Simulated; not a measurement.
# YbIr2Ru3, PBE: a self-consistent calculation at fixed positions

Program: an electronic-structure code (development build), plane waves with its own PAW datasets. The cell is a known structure type with other elements put in, then strained and with its atoms displaced. It was generated, and needn't be a real material.

## Input

Lengths are in Å, energies in eV and positions fractional. Keys for the starting density, mixing and convergence are left out.

```yaml
crystal:
  lattice:
    - [2.855596, 5.318475, -0.037153]
    - [-2.989314, 5.395677, -0.139615]
    - [0.056416, -0.056193, 3.209622]
  atoms:
    - { symbol: Yb, position: [0.016163, 0.976215, 0.99402] }
    - { symbol: Ir, position: [0.333176, 0.334751, 0.99993] }
    - { symbol: Ir, position: [0.659072, 0.667956, 0.000457] }
    - { symbol: Ru, position: [0.500843, 0.505472, 0.511321] }
    - { symbol: Ru, position: [0.500354, 0.002361, 0.494335] }
    - { symbol: Ru, position: [0.005077, 0.4995, 0.493086] }
kpoints:
  mp_grid: { grid: [4, 4, 6], shift: [0.0, 0.5, 0.5] }
magnetization:
  spin_polarized: false
scf:
  occupations: { method: fermi_dirac }
  lower_state_search: "off"
hamiltonian:
  pseudopotentials: { kind: paw }
  xc: pbe
basis:
  ecutwfc: 420
```

## Result

- Free energy: -55296.0791 eV per cell, -9216.0132 eV per atom (its zero depends on the PAW datasets)
- Energy extrapolated to zero smearing: -55295.9181 eV per cell
- Valence electrons: 106
- k-points at the start of the run: 48
- Spin: not polarised

Electrons near each atom are the smooth valence density's integral over a sphere (radii in Å: Yb 1.40, Ir 1.40, Ru 1.40). The spheres may overlap, only waves up to 11 Å⁻¹ are summed, and the values aren't ionic charges.

| Atom | Electrons |
|---|---|
| Yb 1 | 22.00 |
| Ir 2 | 16.86 |
| Ir 3 | 16.85 |
| Ru 4 | 15.71 |
| Ru 5 | 15.79 |
| Ru 6 | 15.84 |

Long-wave Fourier components of the smooth valence density, as its integral over the cell times exp(-iG·r), in electrons:

| h k l | d, Å | Re | Im |
|---|---|---|---|
| 1 1 0 | 5.353 | -6.30 | 0.87 |
| 0 1 0 | 5.182 | -6.98 | 3.43 |
| 1 0 0 | 5.075 | -7.33 | -2.77 |
| 0 0 1 | 3.207 | 7.55 | 0.54 |
| 1 2 0 | 3.080 | 26.8 | 4.24 |
| 2 1 0 | 3.012 | 26.5 | 0.77 |
| 1 -1 0 | 2.920 | 25.4 | -2.89 |
| 1 1 -1 | 2.792 | 15.9 | -1.41 |
| 0 1 -1 | 2.786 | 15.3 | 2.24 |
| 1 0 1 | 2.728 | 14.9 | -1.69 |
| 1 1 1 | 2.712 | 15.5 | 2.45 |
| 1 0 -1 | 2.694 | 14.6 | -1.46 |
| 2 2 0 | 2.677 | 31.5 | -0.31 |
| 0 1 1 | 2.672 | 14.7 | 2.23 |

This state isn't known to be the ground state.
